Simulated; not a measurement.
# Ge2Be2O8, revPBE: a self-consistent calculation at fixed positions

Program: an electronic-structure code (development build), plane waves with its own PAW datasets. The cell is a known structure type with other elements put in, then strained and with its atoms displaced. It was generated, and needn't be a real material.

## Input

Lengths are in Å, energies in eV and positions fractional. Keys for the starting density, mixing and convergence are left out.

```yaml
crystal:
  lattice:
    - [2.827504, 4.277612, 0.001776]
    - [2.832359, -4.28082, 0.001469]
    - [-0.003788, -0.000237, -6.597442]
  atoms:
    - { symbol: Ge, position: [0.021001, 0.998688, 0.000246] }
    - { symbol: Ge, position: [0.012365, 0.008784, 0.497738] }
    - { symbol: Be, position: [0.355902, 0.650264, 0.741922] }
    - { symbol: Be, position: [0.658879, 0.353594, 0.235239] }
    - { symbol: O, position: [0.255365, 0.751502, 0.968076] }
    - { symbol: O, position: [0.709756, 0.225698, 0.449943] }
    - { symbol: O, position: [0.750439, 0.240615, 0.036319] }
    - { symbol: O, position: [0.252688, 0.738641, 0.548408] }
    - { symbol: O, position: [0.723449, 0.784569, 0.743301] }
    - { symbol: O, position: [0.293994, 0.248868, 0.242382] }
    - { symbol: O, position: [0.795686, 0.737898, 0.243674] }
    - { symbol: O, position: [0.24307, 0.267863, 0.742191] }
kpoints:
  mp_grid: { grid: [4, 4, 3], shift: [0.0, 0.5, 0.5] }
magnetization:
  spin_polarized: false
scf:
  occupations: { method: fermi_dirac }
  lower_state_search: "off"
hamiltonian:
  pseudopotentials: { kind: paw }
  xc: revpbe
basis:
  ecutwfc: 420
```

## Result

- Free energy: -13324.5822 eV per cell, -1110.3818 eV per atom (its zero depends on the PAW datasets)
- Energy extrapolated to zero smearing: -13324.3307 eV per cell
- Valence electrons: 80
- k-points at the start of the run: 24
- Spin: not polarised

Electrons near each atom are the smooth valence density's integral over a sphere (radii in Å: Ge 1.40, Be 1.31, O 0.95). The spheres may overlap, only waves up to 11 Å⁻¹ are summed, and the values aren't ionic charges.

| Atom | Electrons |
|---|---|
| Ge 1 | 12.64 |
| Ge 2 | 12.52 |
| Be 3 | 3.81 |
| Be 4 | 3.85 |
| O 5 | 5.43 |
| O 6 | 5.41 |
| O 7 | 5.45 |
| O 8 | 5.48 |
| O 9 | 5.48 |
| O 10 | 5.49 |
| O 11 | 5.50 |
| O 12 | 5.49 |

Long-wave Fourier components of the smooth valence density, as its integral over the cell times exp(-iG·r), in electrons:

| h k l | d, Å | Re | Im |
|---|---|---|---|
| 0 0 1 | 6.597 | 0.31 | -0.40 |
| 0 1 0 | 4.723 | 22.5 | -0.55 |
| 1 0 0 | 4.718 | 19.2 | -2.58 |
| 1 -1 0 | 4.279 | 20.3 | -1.92 |
| 0 1 -1 | 3.842 | 6.21 | 0.20 |
| 1 0 -1 | 3.840 | -5.26 | 0.25 |
| 0 1 1 | 3.839 | -6.32 | 0.85 |
| 1 0 1 | 3.836 | 7.43 | -0.88 |
| 1 -1 -1 | 3.590 | 6.72 | -1.25 |
| 1 -1 1 | 3.590 | -7.52 | -0.96 |
| 0 0 2 | 3.299 | 15.8 | -1.80 |
| 1 1 0 | 2.830 | 18.9 | 2.10 |
| 0 1 -2 | 2.706 | 17.4 | -0.87 |
| 1 0 -2 | 2.705 | 19.0 | -1.83 |

This state isn't known to be the ground state.
